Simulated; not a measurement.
# AsC, r2SCAN0: a self-consistent calculation at fixed positions

Program: an electronic-structure code (development build), plane waves with its own PAW datasets. The cell is a known structure type with other elements put in, then strained and with its atoms displaced. It was generated, and needn't be a real material.

## Input

Lengths are in Å, energies in eV and positions fractional. Keys for the starting density, mixing and convergence are left out.

```yaml
crystal:
  lattice:
    - [0.000944, 2.426371, 2.430764]
    - [2.426644, -0.000295, 2.432002]
    - [2.42561, 2.426575, 0.00074]
  atoms:
    - { symbol: As, position: [0.461086, 0.502203, 0.507993] }
    - { symbol: C, position: [0.991425, 0.961687, 0.03032] }
kpoints:
  mp_grid: { grid: [4, 4, 4], shift: [0, 0, 0] }
magnetization:
  spin_polarized: false
scf:
  occupations: { method: fermi_dirac }
hamiltonian:
  pseudopotentials: { kind: paw }
  xc: r2scan0
basis:
  ecutwfc: 500
```

## Result

The hybrid ran on the mesh above. Its free energy and density were then corrected to a 6×6×6 mesh, by adding the change that an r2SCAN run showed between the two meshes.

- Free energy: -5111.0744 eV per cell, -2555.5372 eV per atom (its zero depends on the PAW datasets)
- Valence electrons: 19
- k-points at the start of the run: 36
- Spin: not polarised

Electrons near each atom are the smooth valence density's integral over a sphere (radii in Å: As 1.40, C 1.06). The spheres may overlap, only waves up to 11 Å⁻¹ are summed, and the values aren't ionic charges.

| Atom | Electrons |
|---|---|
| As 1 | 13.75 |
| C 2 | 3.35 |

Long-wave Fourier components of the smooth valence density, as its integral over the cell times exp(-iG·r), in electrons:

| h k l | d, Å | Re | Im |
|---|---|---|---|
| 0 1 0 | 2.804 | -7.45 | 0.62 |
| 1 1 1 | 2.804 | -7.25 | -1.48 |
| 0 0 1 | 2.803 | -7.42 | 0.09 |
| 1 0 0 | 2.802 | -7.11 | -2.18 |
| 1 1 0 | 2.431 | 9.89 | 2.43 |
| 1 0 1 | 2.427 | 9.97 | 1.40 |
| 0 1 1 | 2.426 | 10.1 | -0.46 |
| 1 2 1 | 1.718 | 6.59 | 1.22 |
| 0 1 -1 | 1.718 | 6.64 | 0.48 |
| 2 1 1 | 1.717 | 6.14 | 2.60 |
| 1 0 -1 | 1.716 | 6.43 | 1.92 |
| 1 -1 0 | 1.716 | 6.47 | 1.44 |
| 1 1 2 | 1.716 | 6.63 | 0.73 |
| 1 2 0 | 1.466 | -4.59 | -0.88 |

This state isn't known to be the ground state.
